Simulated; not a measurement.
# Au6P2Se8, a composed functional: a self-consistent calculation at fixed positions

Program: an electronic-structure code (development build), plane waves with its own PAW datasets. The cell is disordered. It was generated, and needn't be a real material.

## Input

Lengths are in Å, energies in eV and positions fractional. Keys for the starting density, mixing and convergence are left out.

```yaml
crystal:
  lattice:
    - [7.637335, 1.329595, -0.268759]
    - [1.208498, 7.154364, 1.010639]
    - [0.123608, 1.673798, 7.091013]
  atoms:
    - { symbol: Au, position: [0.093255, 0.693529, 0.196249] }
    - { symbol: Au, position: [0.181413, 0.07084, 0.159797] }
    - { symbol: Au, position: [0.299727, 0.267696, 0.665228] }
    - { symbol: Au, position: [0.404874, 0.31792, 0.216834] }
    - { symbol: Au, position: [0.412232, 0.815211, 0.942695] }
    - { symbol: Au, position: [0.150908, 0.785289, 0.557996] }
    - { symbol: P, position: [0.616225, 0.429275, 0.446045] }
    - { symbol: P, position: [0.881561, 0.8915, 0.827776] }
    - { symbol: Se, position: [0.880942, 0.266388, 0.836722] }
    - { symbol: Se, position: [0.848182, 0.61937, 0.498311] }
    - { symbol: Se, position: [0.093672, 0.494166, 0.914972] }
    - { symbol: Se, position: [0.677918, 0.035731, 0.078472] }
    - { symbol: Se, position: [0.997852, 0.230953, 0.466474] }
    - { symbol: Se, position: [0.500836, 0.491, 0.779889] }
    - { symbol: Se, position: [0.788202, 0.57088, 0.124122] }
    - { symbol: Se, position: [0.745565, 0.036014, 0.4513] }
kpoints:
  mp_grid: { grid: [3, 3, 3], shift: [0.5, 0.5, 0.0] }
magnetization:
  spin_polarized: false
scf:
  occupations: { method: cold, width: 0.0507 }
  lower_state_search: "off"
hamiltonian:
  pseudopotentials: { kind: paw }
  xc: { exchange: r2scan, correlation: pbesol }
basis:
  ecutwfc: 500
```

## Result

- Free energy: -124447.9494 eV per cell, -7777.9968 eV per atom (its zero depends on the PAW datasets)
- Energy extrapolated to zero smearing: -124447.9473 eV per cell
- Valence electrons: 252
- k-points at the start of the run: 14
- Spin: not polarised

Electrons near each atom are the smooth valence density's integral over a sphere (radii in Å: Au 1.40, P 1.39, Se 1.40). The spheres may overlap, only waves up to 11 Å⁻¹ are summed, and the values aren't ionic charges.

| Atom | Electrons |
|---|---|
| Au 1 | 17.68 |
| Au 2 | 17.65 |
| Au 3 | 17.61 |
| Au 4 | 17.66 |
| Au 5 | 17.60 |
| Au 6 | 17.67 |
| P 7 | 4.08 |
| P 8 | 4.14 |
| Se 9 | 14.76 |
| Se 10 | 14.84 |
| Se 11 | 14.86 |
| Se 12 | 14.82 |
| Se 13 | 14.82 |
| Se 14 | 14.78 |
| Se 15 | 14.83 |
| Se 16 | 14.86 |

Long-wave Fourier components of the smooth valence density, as its integral over the cell times exp(-iG·r), in electrons:

| h k l | d, Å | Re | Im |
|---|---|---|---|
| 1 0 0 | 7.293 | 25.5 | -12.7 |
| 0 0 1 | 6.755 | 11.2 | -8.79 |
| 0 1 0 | 6.424 | -13.5 | -11.2 |
| 1 1 0 | 5.921 | -3.45 | 12.0 |
| 0 1 1 | 5.884 | 2.48 | -9.99 |
| 1 0 -1 | 5.246 | -27.0 | 1.89 |
| 1 1 1 | 5.160 | 6.42 | -0.07 |
| 1 0 1 | 4.709 | -15.7 | -16.3 |
| 1 -1 0 | 4.168 | -4.35 | -8.44 |
| 1 -1 -1 | 4.159 | 7.89 | 13.6 |
| 1 1 -1 | 3.974 | -23.0 | -24.5 |
| 0 1 -1 | 3.971 | -10.7 | 25.0 |
| 2 1 0 | 3.769 | -6.00 | -18.6 |
| 2 0 0 | 3.646 | -11.9 | 4.93 |

This state isn't known to be the ground state.
